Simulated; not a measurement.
# Se8Sb4Tl4Ag, a composed functional: a self-consistent calculation at fixed positions

Program: an electronic-structure code (development build), plane waves with its own PAW datasets. The cell is a crystal's, with a point defect. It was generated, and needn't be a real material.

## Input

Lengths are in Å, energies in eV and positions fractional. Keys for the starting density, mixing and convergence are left out.

```yaml
crystal:
  lattice:
    - [8.308302, 0.099367, 0.063734]
    - [0.053487, 4.604064, 0.028609]
    - [0.091485, 0.07629, 12.142067]
  atoms:
    - { symbol: Se, position: [0.99724, 0.497332, 0.26362] }
    - { symbol: Se, position: [0.496449, 0.463597, 0.273248] }
    - { symbol: Se, position: [0.242424, 0.497195, 0.780135] }
    - { symbol: Se, position: [0.751408, 0.47307, 0.776813] }
    - { symbol: Se, position: [0.987676, 0.509418, 0.72266] }
    - { symbol: Se, position: [0.491129, 0.51948, 0.72075] }
    - { symbol: Se, position: [0.252513, 0.487259, 0.227522] }
    - { symbol: Se, position: [0.746554, 0.508199, 0.22957] }
    - { symbol: Sb, position: [0.997127, 0.990805, 0.00062] }
    - { symbol: Sb, position: [0.48688, 0.981096, 0.004135] }
    - { symbol: Sb, position: [0.243443, 0.014754, 0.505241] }
    - { symbol: Sb, position: [0.758766, 0.012231, 0.495588] }
    - { symbol: Tl, position: [0.257803, 0.48129, 0.008493] }
    - { symbol: Tl, position: [0.742357, 0.4871, 0.993179] }
    - { symbol: Tl, position: [0.99867, 0.509684, 0.501855] }
    - { symbol: Tl, position: [0.501754, 0.488447, 0.4935] }
    - { symbol: Ag, position: [0.866201, 0.976762, 0.730348] }
kpoints:
  mp_grid: { grid: [2, 4, 2], shift: [0.0, 0.5, 0.0] }
magnetization:
  spin_polarized: false
scf:
  occupations: { method: cold, width: 0.0784 }
  lower_state_search: "off"
hamiltonian:
  pseudopotentials: { kind: paw }
  xc: { exchange: r2scan, correlation: pbesol }
basis:
  ecutwfc: 500
```

## Result

- Free energy: -123396.7979 eV per cell, -7258.6352 eV per atom (its zero depends on the PAW datasets)
- Energy extrapolated to zero smearing: -123396.7992 eV per cell
- Valence electrons: 259
- k-points at the start of the run: 8
- Spin: not polarised

Electrons near each atom are the smooth valence density's integral over a sphere (radii in Å: Se 1.40, Sb 1.40, Tl 1.40, Ag 1.40). The spheres may overlap, only waves up to 11 Å⁻¹ are summed, and the values aren't ionic charges.

| Atom | Electrons |
|---|---|
| Se 1 | 15.51 |
| Se 2 | 15.58 |
| Se 3 | 15.37 |
| Se 4 | 15.72 |
| Se 5 | 15.80 |
| Se 6 | 15.34 |
| Se 7 | 15.58 |
| Se 8 | 15.52 |
| Sb 9 | 12.95 |
| Sb 10 | 12.98 |
| Sb 11 | 12.96 |
| Sb 12 | 13.01 |
| Tl 13 | 11.31 |
| Tl 14 | 11.30 |
| Tl 15 | 11.30 |
| Tl 16 | 11.28 |
| Ag 17 | 18.24 |

Long-wave Fourier components of the smooth valence density, as its integral over the cell times exp(-iG·r), in electrons:

| h k l | d, Å | Re | Im |
|---|---|---|---|
| 0 0 1 | 12.140 | -1.66 | 16.9 |
| 1 0 0 | 8.306 | 12.4 | 12.9 |
| 1 0 1 | 6.904 | -16.1 | 10.4 |
| 1 0 -1 | 6.808 | 10.8 | -16.7 |
| 0 0 2 | 6.070 | -31.1 | -5.65 |
| 1 0 2 | 4.936 | -10.9 | -16.6 |
| 1 0 -2 | 4.866 | -10.6 | -8.61 |
| 0 1 0 | 4.603 | -81.9 | -3.31 |
| 0 1 1 | 4.321 | -8.04 | 16.9 |
| 0 1 -1 | 4.287 | 3.26 | -14.0 |
| 2 0 0 | 4.153 | -1.81 | 20.8 |
| 1 1 0 | 4.067 | 9.39 | 13.9 |
| 0 0 3 | 4.047 | 3.91 | -12.2 |
| 1 -1 0 | 3.987 | 12.9 | 6.23 |

This state isn't known to be the ground state.
